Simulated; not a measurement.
# ScHo, PBE with spin-orbit coupling: a self-consistent calculation at fixed positions

Program: an electronic-structure code (development build), plane waves with its own PAW datasets. The cell is a crystal's, with a point defect. It was generated, and needn't be a real material.

## Input

Lengths are in Å, energies in eV and positions fractional. Keys for the starting density, mixing and convergence are left out.

```yaml
crystal:
  lattice:
    - [3.659277, -0.000125, -0.000637]
    - [-0.000125, 3.658614, -0.000525]
    - [-0.000637, -0.000525, 3.65501]
  atoms:
    - { symbol: Sc, position: [0.534649, 0.503187, 0.508139] }
    - { symbol: Ho, position: [0.032817, 0.96499, 0.999143], spin: 4, spin_axis: [1.0, -3.0e-05, -0.00017] }
kpoints:
  mp_grid: { grid: [5, 5, 5], shift: [0.5, 0.5, 0.0] }
magnetization:
  noncollinear: true
  spin_orbit: true
scf:
  occupations: { method: fermi_dirac }
hamiltonian:
  pseudopotentials: { kind: paw_fr }
  xc: pbe
basis:
  ecutwfc: 420
```

## Result

- Free energy: -13467.9114 eV per cell, -6733.9557 eV per atom (its zero depends on the PAW datasets)
- Energy extrapolated to zero smearing: -13467.8344 eV per cell
- Valence electrons: 32
- k-points at the start of the run: 125
- Spin: spinor wavefunctions
- Total spin moment of the cell: about (2.2, -1.0, 2.3) μB

Electrons near each atom are the smooth valence density's integral over a sphere (radii in Å: Sc 1.40, Ho 1.40). The spheres may overlap, only waves up to 11 Å⁻¹ are summed, and the values aren't ionic charges. The spin moments are the program's own, under a smooth weight round each atom that overlaps its neighbours', so an atom can show some of a neighbour's spin and they needn't add up to the total.

| Atom | Electrons | Spin moment (x, y, z), μB |
|---|---|---|
| Sc 1 | 9.59 | -0.04, 0.01, -0.04 |
| Ho 2 | 19.00 | 2.20, -0.96, 2.26 |

Long-wave Fourier components of the smooth valence density, as its integral over the cell times exp(-iG·r), in electrons:

| h k l | d, Å | Re | Im |
|---|---|---|---|
| 1 0 0 | 3.659 | 7.73 | -1.53 |
| 0 1 0 | 3.659 | 7.51 | 3.47 |
| 0 0 1 | 3.655 | 7.88 | 0.46 |
| 1 -1 0 | 2.587 | 16.3 | -6.06 |
| 1 1 0 | 2.587 | 17.4 | -1.12 |
| 1 0 -1 | 2.586 | 17.2 | -3.43 |
| 0 1 -1 | 2.586 | 17.2 | 2.74 |
| 1 0 1 | 2.586 | 17.1 | -3.85 |
| 0 1 1 | 2.585 | 17.2 | 2.31 |
| 1 1 -1 | 2.112 | 5.69 | 0.89 |
| 1 -1 -1 | 2.112 | 4.75 | -3.53 |
| 1 -1 1 | 2.112 | 4.88 | -3.00 |
| 1 1 1 | 2.111 | 5.79 | 1.42 |
| 2 0 0 | 1.830 | 11.0 | -4.92 |

This state isn't known to be the ground state. An open f shell has many self-consistent states, and a run often ends in a higher one.
